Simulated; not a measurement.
# Cs3Se2O8H, r2SCAN: a self-consistent calculation at fixed positions

Program: an electronic-structure code (development build), plane waves with its own PAW datasets. The cell is strained, with displaced atoms. It was generated, and needn't be a real material.

## Input

Lengths are in Å, energies in eV and positions fractional. Keys for the starting density, mixing and convergence are left out.

```yaml
crystal:
  lattice:
    - [5.228903, 2.951644, 0.087562]
    - [5.445075, -3.320492, 0.118872]
    - [3.013897, -0.070962, -7.646725]
  atoms:
    - { symbol: Cs, position: [0.998934, 0.004418, 0.004765] }
    - { symbol: Cs, position: [0.199487, 0.205442, 0.391377] }
    - { symbol: Cs, position: [0.81092, 0.789838, 0.61207] }
    - { symbol: Se, position: [0.433093, 0.433357, 0.764431] }
    - { symbol: Se, position: [0.581002, 0.561662, 0.229753] }
    - { symbol: O, position: [0.70262, 0.269963, 0.304748] }
    - { symbol: O, position: [0.718261, 0.312763, 0.700244] }
    - { symbol: O, position: [0.30056, 0.722157, 0.695557] }
    - { symbol: O, position: [0.26499, 0.707823, 0.309124] }
    - { symbol: O, position: [0.390846, 0.396553, 0.979002] }
    - { symbol: O, position: [0.619813, 0.613156, 0.015062] }
    - { symbol: O, position: [0.279965, 0.282725, 0.74216] }
    - { symbol: O, position: [0.711292, 0.714902, 0.256565] }
    - { symbol: H, position: [0.49984, 0.489665, 0.00907] }
kpoints:
  mp_grid: { grid: [4, 4, 3], shift: [0.5, 0.5, 0.5] }
magnetization:
  spin_polarized: false
scf:
  occupations: { method: fermi_dirac }
  lower_state_search: "off"
hamiltonian:
  pseudopotentials: { kind: paw }
  xc: r2scan
basis:
  ecutwfc: 500
```

## Result

- Free energy: -32576.0427 eV per cell, -2326.8602 eV per atom (its zero depends on the PAW datasets)
- Energy extrapolated to zero smearing: -32576.0427 eV per cell
- Valence electrons: 108
- k-points at the start of the run: 24
- Spin: not polarised

Electrons near each atom are the smooth valence density's integral over a sphere (radii in Å: Cs 1.40, Se 1.40, O 0.95, H 0.66). The spheres may overlap, only waves up to 11 Å⁻¹ are summed, and the values aren't ionic charges.

| Atom | Electrons |
|---|---|
| Cs 1 | 6.71 |
| Cs 2 | 6.70 |
| Cs 3 | 6.70 |
| Se 4 | 19.02 |
| Se 5 | 18.42 |
| O 6 | 5.82 |
| O 7 | 6.06 |
| O 8 | 5.86 |
| O 9 | 5.77 |
| O 10 | 5.91 |
| O 11 | 5.85 |
| O 12 | 5.73 |
| O 13 | 5.84 |
| H 14 | 0.77 |

Long-wave Fourier components of the smooth valence density, as its integral over the cell times exp(-iG·r), in electrons:

| h k l | d, Å | Re | Im |
|---|---|---|---|
| 0 0 1 | 7.703 | 3.25 | 0.23 |
| 0 1 0 | 5.474 | -32.6 | -0.06 |
| 1 0 0 | 5.151 | -30.2 | 1.04 |
| 1 1 1 | 5.075 | -15.9 | -0.37 |
| 1 1 0 | 4.995 | 27.7 | -0.83 |
| 0 1 1 | 4.909 | 7.82 | -1.17 |
| 1 0 1 | 4.706 | 9.10 | 0.22 |
| 0 1 -1 | 4.119 | -20.7 | 0.99 |
| 1 0 -1 | 3.955 | -22.5 | 2.02 |
| 0 0 2 | 3.852 | -32.7 | -0.46 |
| 1 1 2 | 3.746 | -18.8 | 0.28 |
| 1 1 -1 | 3.650 | 29.9 | -1.11 |
| 0 1 2 | 3.464 | 32.4 | 1.32 |
| 1 0 2 | 3.404 | 31.6 | -0.68 |

This state isn't known to be the ground state.
